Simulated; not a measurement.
# DyBi, PBE: a self-consistent calculation at fixed positions

Program: an electronic-structure code (development build), plane waves with its own PAW datasets. The cell is a known structure type with other elements put in, then strained and with its atoms displaced. It was generated, and needn't be a real material.

## Input

Lengths are in Å, energies in eV and positions fractional. Keys for the starting density, mixing and convergence are left out.

```yaml
crystal:
  lattice:
    - [0.003419, 3.024218, 3.090443]
    - [3.161226, -0.049122, 3.142984]
    - [3.118495, 3.034028, -0.006391]
  atoms:
    - { symbol: Dy, position: [0.002193, 0.005694, 0.983409] }
    - { symbol: Bi, position: [0.49141, 0.510634, 0.496904] }
kpoints:
  mp_grid: { grid: [5, 5, 5], shift: [0.0, 0.0, 0.0] }
magnetization:
  spin_polarized: false
scf:
  occupations: { method: fermi_dirac }
  lower_state_search: "off"
hamiltonian:
  pseudopotentials: { kind: paw }
  xc: pbe
basis:
  ecutwfc: 420
```

## Result

- Free energy: -22999.9109 eV per cell, -11499.9555 eV per atom (its zero depends on the PAW datasets)
- Energy extrapolated to zero smearing: -22999.5248 eV per cell
- Valence electrons: 35
- k-points at the start of the run: 63
- Spin: not polarised

Electrons near each atom are the smooth valence density's integral over a sphere (radii in Å: Dy 1.40, Bi 1.40). The spheres may overlap, only waves up to 11 Å⁻¹ are summed, and the values aren't ionic charges.

| Atom | Electrons |
|---|---|
| Dy 1 | 17.91 |
| Bi 2 | 13.09 |

Long-wave Fourier components of the smooth valence density, as its integral over the cell times exp(-iG·r), in electrons:

| h k l | d, Å | Re | Im |
|---|---|---|---|
| 0 1 0 | 3.639 | 4.73 | 0.13 |
| 0 0 1 | 3.574 | 4.64 | 1.29 |
| 1 1 1 | 3.562 | 4.70 | 0.71 |
| 1 0 0 | 3.558 | 4.73 | -0.70 |
| 0 1 1 | 3.138 | 21.3 | 0.50 |
| 1 1 0 | 3.119 | 21.2 | -0.75 |
| 1 0 1 | 3.053 | 20.8 | 1.75 |
| 1 2 1 | 2.228 | 15.1 | -0.13 |
| 0 1 -1 | 2.203 | 14.7 | -1.80 |
| 1 -1 0 | 2.202 | 14.8 | 0.83 |
| 1 0 -1 | 2.196 | 14.7 | -0.97 |
| 1 1 2 | 2.175 | 14.5 | 1.65 |
| 2 1 1 | 2.162 | 14.5 | 0.69 |
| 0 2 1 | 1.904 | 4.33 | 0.71 |

This state isn't known to be the ground state.
